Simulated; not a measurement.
# Sn4Ho4Ni4, r2SCAN: a self-consistent calculation at fixed positions

Program: an electronic-structure code (development build), plane waves with its own PAW datasets. The cell is a known structure type with other elements put in, then strained and with its atoms displaced. It was generated, and needn't be a real material.

## Input

Lengths are in Å, energies in eV and positions fractional. Keys for the starting density, mixing and convergence are left out.

```yaml
crystal:
  lattice:
    - [6.946825, -0.000398, -0.000222]
    - [-0.000251, 4.381698, 0.000284]
    - [-0.000241, 0.000489, 7.547115]
  atoms:
    - { symbol: Sn, position: [0.31063, 0.250948, 0.407787] }
    - { symbol: Sn, position: [0.20203, 0.761168, 0.920868] }
    - { symbol: Sn, position: [0.803515, 0.234105, 0.089987] }
    - { symbol: Sn, position: [0.695176, 0.761978, 0.602292] }
    - { symbol: Ho, position: [0.009673, 0.243703, 0.692662] }
    - { symbol: Ho, position: [0.504483, 0.757096, 0.212088] }
    - { symbol: Ho, position: [0.487842, 0.238285, 0.814153] }
    - { symbol: Ho, position: [0.000812, 0.787425, 0.31409] }
    - { symbol: Ni, position: [0.195263, 0.252595, 0.086488] }
    - { symbol: Ni, position: [0.303431, 0.741917, 0.599597] }
    - { symbol: Ni, position: [0.696735, 0.255179, 0.407966] }
    - { symbol: Ni, position: [0.793869, 0.732419, 0.906471] }
kpoints:
  mp_grid: { grid: [3, 4, 3], shift: [0.5, 0.5, 0.0] }
magnetization:
  spin_polarized: false
scf:
  occupations: { method: fermi_dirac }
hamiltonian:
  pseudopotentials: { kind: paw }
  xc: r2scan
basis:
  ecutwfc: 500
```

## Result

- Free energy: -92854.2947 eV per cell, -7737.8579 eV per atom (its zero depends on the PAW datasets)
- Energy extrapolated to zero smearing: -92853.5192 eV per cell
- Valence electrons: 212
- k-points at the start of the run: 18
- Spin: not polarised

Electrons near each atom are the smooth valence density's integral over a sphere (radii in Å: Sn 1.40, Ho 1.40, Ni 1.38). The spheres may overlap, only waves up to 11 Å⁻¹ are summed, and the values aren't ionic charges.

| Atom | Electrons |
|---|---|
| Sn 1 | 12.60 |
| Sn 2 | 12.60 |
| Sn 3 | 12.58 |
| Sn 4 | 12.59 |
| Ho 5 | 18.99 |
| Ho 6 | 19.03 |
| Ho 7 | 18.99 |
| Ho 8 | 18.98 |
| Ni 9 | 17.84 |
| Ni 10 | 17.78 |
| Ni 11 | 17.78 |
| Ni 12 | 17.80 |

Long-wave Fourier components of the smooth valence density, as its integral over the cell times exp(-iG·r), in electrons:

| h k l | d, Å | Re | Im |
|---|---|---|---|
| 0 0 1 | 7.547 | -0.46 | 0.53 |
| 1 0 0 | 6.947 | -1.84 | -1.78 |
| 1 0 -1 | 5.111 | 3.67 | -0.93 |
| 1 0 1 | 5.111 | 8.00 | -0.49 |
| 0 1 0 | 4.382 | 5.76 | -0.54 |
| 0 1 1 | 3.790 | 2.91 | -5.26 |
| 0 1 -1 | 3.789 | -4.32 | 0.94 |
| 0 0 2 | 3.774 | -7.38 | 4.06 |
| 1 -1 0 | 3.706 | 4.95 | 1.21 |
| 1 1 0 | 3.706 | 0.16 | -1.66 |
| 2 0 0 | 3.473 | -16.3 | -1.11 |
| 1 -1 -1 | 3.327 | 14.9 | -1.16 |
| 1 1 1 | 3.327 | -18.1 | -7.21 |
| 1 -1 1 | 3.327 | 15.2 | -2.65 |

This state isn't known to be the ground state.
